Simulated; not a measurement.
# Sm3Pt3Tl3, BLYP: a self-consistent calculation at fixed positions

Program: an electronic-structure code (development build), plane waves with its own PAW datasets. The cell is a known structure type with other elements put in, then strained and with its atoms displaced. It was generated, and needn't be a real material.

## Input

Lengths are in Å, energies in eV and positions fractional. Keys for the starting density, mixing and convergence are left out.

```yaml
crystal:
  lattice:
    - [3.930282, 6.809905, -0.001052]
    - [-3.928407, 6.808823, 0.000132]
    - [-0.000652, -0.000293, 4.322376]
  atoms:
    - { symbol: Sm, position: [0.426968, 0.576859, 0.962928] }
    - { symbol: Sm, position: [0.551021, 0.034576, 0.968795] }
    - { symbol: Sm, position: [0.013036, 0.418452, 0.961819] }
    - { symbol: Pt, position: [0.983792, 3.5e-05, 0.980678] }
    - { symbol: Tl, position: [0.770864, 0.225709, 0.537292] }
    - { symbol: Tl, position: [0.248664, 0.995154, 0.506179] }
    - { symbol: Tl, position: [0.994371, 0.765473, 0.465618] }
    - { symbol: Pt, position: [0.351114, 0.338812, 0.50702] }
    - { symbol: Pt, position: [0.670602, 0.664637, 0.520769] }
kpoints:
  mp_grid: { grid: [3, 3, 4], shift: [0.0, 0.0, 0.0] }
magnetization:
  spin_polarized: false
scf:
  occupations: { method: fermi_dirac, width: 0.1315 }
  lower_state_search: "off"
hamiltonian:
  pseudopotentials: { kind: paw }
  xc: blyp
basis:
  ecutwfc: 420
```

## Result

- Free energy: -96852.8057 eV per cell, -10761.4229 eV per atom (its zero depends on the PAW datasets)
- Energy extrapolated to zero smearing: -96851.3768 eV per cell
- Valence electrons: 141
- k-points at the start of the run: 19
- Spin: not polarised

Electrons near each atom are the smooth valence density's integral over a sphere (radii in Å: Sm 1.40, Pt 1.40, Tl 1.40). The spheres may overlap, only waves up to 11 Å⁻¹ are summed, and the values aren't ionic charges.

| Atom | Electrons |
|---|---|
| Sm 1 | 13.67 |
| Sm 2 | 13.69 |
| Sm 3 | 13.65 |
| Pt 4 | 17.02 |
| Tl 5 | 11.46 |
| Tl 6 | 11.38 |
| Tl 7 | 11.40 |
| Pt 8 | 16.97 |
| Pt 9 | 16.90 |

Long-wave Fourier components of the smooth valence density, as its integral over the cell times exp(-iG·r), in electrons:

| h k l | d, Å | Re | Im |
|---|---|---|---|
| 1 1 0 | 6.809 | 3.72 | 3.99 |
| 1 0 0 | 6.808 | -0.13 | 0.26 |
| 0 1 0 | 6.806 | 2.67 | -2.74 |
| 0 0 1 | 4.322 | -8.28 | 12.4 |
| 2 1 0 | 3.931 | 18.9 | -0.43 |
| 1 2 0 | 3.930 | 22.3 | 4.25 |
| 1 -1 0 | 3.929 | 19.2 | 0.58 |
| 1 0 -1 | 3.650 | 10.6 | 1.12 |
| 1 1 -1 | 3.650 | 4.35 | 0.41 |
| 0 1 1 | 3.649 | 11.2 | -4.28 |
| 1 1 1 | 3.649 | 10.1 | 1.85 |
| 1 0 1 | 3.648 | 6.41 | -4.36 |
| 0 1 -1 | 3.648 | 4.73 | -1.37 |
| 2 2 0 | 3.405 | 10.1 | 3.83 |

This state isn't known to be the ground state.
